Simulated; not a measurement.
# GdGe3, a composed functional: a self-consistent calculation at fixed positions

Program: an electronic-structure code (development build), plane waves with its own PAW datasets. The cell is a known structure type with other elements put in, then strained and with its atoms displaced. It was generated, and needn't be a real material.

## Input

Lengths are in Å, energies in eV and positions fractional. Keys for the starting density, mixing and convergence are left out.

```yaml
crystal:
  lattice:
    - [4.228041, 0.047354, -0.072625]
    - [0.047354, 4.29854, 0.015328]
    - [-0.072625, 0.015328, 4.008083]
  atoms:
    - { symbol: Gd, position: [0.028152, 0.934017, 0.028163], spin: 7.0 }
    - { symbol: Ge, position: [0.940444, 0.450098, 0.487116], spin: 0.0 }
    - { symbol: Ge, position: [0.513234, 0.018365, 0.539644], spin: 0.0 }
    - { symbol: Ge, position: [0.498208, 0.529271, 0.973613], spin: 0.0 }
kpoints:
  mp_grid: { grid: [3, 3, 3], shift: [0, 0, 0] }
magnetization:
  spin_polarized: true
scf:
  occupations: { method: fermi_dirac, width: 0.0103 }
hamiltonian:
  pseudopotentials: { kind: paw }
  xc:
    exchange: pbe
    correlation: pbe
    exx: { coeff: 0.155, omega: 0.328 }
basis:
  ecutwfc: 420
```

## Result

The hybrid ran on the mesh above. Its free energy and density were then corrected to a 4×4×5 mesh, by adding the change that a PBE run showed between the two meshes.

- Free energy: -22221.0730 eV per cell, -5555.2683 eV per atom (its zero depends on the PAW datasets)
- Valence electrons: 60
- k-points at the start of the run: 14
- Spin: collinear
- Total spin moment of the cell: about 7.1 μB

Electrons near each atom are the smooth valence density's integral over a sphere (radii in Å: Gd 1.40, Ge 1.40). The spheres may overlap, only waves up to 11 Å⁻¹ are summed, and the values aren't ionic charges. The spin moments are the program's own, from other spheres that don't overlap.

| Atom | Electrons | Spin moment, μB |
|---|---|---|
| Gd 1 | 16.00 | 6.92 |
| Ge 2 | 13.03 | -0.04 |
| Ge 3 | 13.06 | -0.06 |
| Ge 4 | 13.05 | -0.02 |

Long-wave Fourier components of the smooth valence density, as its integral over the cell times exp(-iG·r), in electrons:

| h k l | d, Å | Re | Im |
|---|---|---|---|
| 0 1 0 | 4.298 | 1.50 | 2.68 |
| 1 0 0 | 4.225 | 0.92 | 2.60 |
| 0 0 1 | 4.006 | 1.74 | 1.40 |
| 1 1 0 | 3.047 | 2.72 | -3.45 |
| 1 -1 0 | 2.980 | -1.28 | -4.78 |
| 1 0 -1 | 2.960 | 1.04 | 0.28 |
| 0 1 1 | 2.942 | 0.21 | 9.70 |
| 0 1 -1 | 2.919 | -0.73 | 9.86 |
| 1 0 1 | 2.857 | 0.47 | -12.3 |
| 1 1 -1 | 2.449 | 31.2 | 5.85 |
| 1 -1 -1 | 2.427 | 32.6 | -0.94 |
| 1 1 1 | 2.402 | 30.2 | 2.65 |
| 1 -1 1 | 2.357 | 29.7 | -3.28 |
| 0 2 0 | 2.149 | 25.8 | 5.20 |

This state isn't known to be the ground state.
